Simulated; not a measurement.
# Fe2Al4B8, r2SCAN: a self-consistent calculation at fixed positions

Program: an electronic-structure code (development build), plane waves with its own PAW datasets. The cell is a known structure type with other elements put in, then strained and with its atoms displaced. It was generated, and needn't be a real material.

## Input

Lengths are in Å, energies in eV and positions fractional. Keys for the starting density, mixing and convergence are left out.

```yaml
crystal:
  lattice:
    - [0.15525, 3.738134, 3.79531]
    - [3.976096, 0.006009, 3.944551]
    - [4.016759, 3.928038, -0.034653]
  atoms:
    - { symbol: Fe, position: [0.129376, 0.129633, 0.123897] }
    - { symbol: Fe, position: [0.879972, 0.875828, 0.870938] }
    - { symbol: Al, position: [0.496776, 0.49408, 0.493857] }
    - { symbol: Al, position: [0.003655, 0.496153, 0.495226] }
    - { symbol: Al, position: [0.492138, 0.502543, 0.000294] }
    - { symbol: Al, position: [0.505956, 0.99463, 0.502072] }
    - { symbol: B, position: [0.270931, 0.25768, 0.25819] }
    - { symbol: B, position: [0.294577, 0.7384, 0.731635] }
    - { symbol: B, position: [0.269616, 0.261204, 0.712157] }
    - { symbol: B, position: [0.738024, 0.291372, 0.737743] }
    - { symbol: B, position: [0.70108, 0.261352, 0.26422] }
    - { symbol: B, position: [0.740815, 0.740412, 0.728722] }
    - { symbol: B, position: [0.270975, 0.706239, 0.261538] }
    - { symbol: B, position: [0.741459, 0.728784, 0.290294] }
kpoints:
  mp_grid: { grid: [4, 4, 4], shift: [0.0, 0.0, 0.5] }
magnetization:
  spin_polarized: false
scf:
  occupations: { method: gaussian, width: 0.01 }
  lower_state_search: "off"
hamiltonian:
  pseudopotentials: { kind: paw }
  xc: r2scan
basis:
  ecutwfc: 500
```

## Result

- Free energy: -12348.1368 eV per cell, -882.0098 eV per atom (its zero depends on the PAW datasets)
- Energy extrapolated to zero smearing: -12348.1367 eV per cell
- Valence electrons: 68
- k-points at the start of the run: 32
- Spin: not polarised

Electrons near each atom are the smooth valence density's integral over a sphere (radii in Å: Fe 1.40, Al 1.40, B 1.15). The spheres may overlap, only waves up to 11 Å⁻¹ are summed, and the values aren't ionic charges.

| Atom | Electrons |
|---|---|
| Fe 1 | 16.70 |
| Fe 2 | 16.71 |
| Al 3 | 4.59 |
| Al 4 | 4.65 |
| Al 5 | 4.50 |
| Al 6 | 4.61 |
| B 7 | 3.49 |
| B 8 | 3.56 |
| B 9 | 3.41 |
| B 10 | 3.39 |
| B 11 | 3.52 |
| B 12 | 3.39 |
| B 13 | 3.43 |
| B 14 | 3.36 |

Long-wave Fourier components of the smooth valence density, as its integral over the cell times exp(-iG·r), in electrons:

| h k l | d, Å | Re | Im |
|---|---|---|---|
| 0 0 1 | 4.580 | 13.7 | 0.19 |
| 1 1 1 | 4.522 | -14.3 | 0.51 |
| 0 1 0 | 4.514 | 13.8 | -0.37 |
| 1 0 0 | 4.287 | 13.7 | -0.65 |
| 0 1 1 | 3.914 | -0.58 | 0.07 |
| 1 1 0 | 3.882 | -0.29 | 0.25 |
| 1 0 1 | 3.823 | -0.17 | -0.03 |
| 1 1 2 | 2.808 | -22.5 | 0.41 |
| 1 2 1 | 2.800 | -22.4 | 0.98 |
| 0 1 -1 | 2.793 | 22.4 | -1.02 |
| 1 0 -1 | 2.714 | 22.0 | -1.24 |
| 1 -1 0 | 2.667 | 21.7 | -0.40 |
| 2 1 1 | 2.660 | -21.7 | 1.61 |
| 1 2 2 | 2.397 | -13.3 | 0.32 |

This state isn't known to be the ground state.
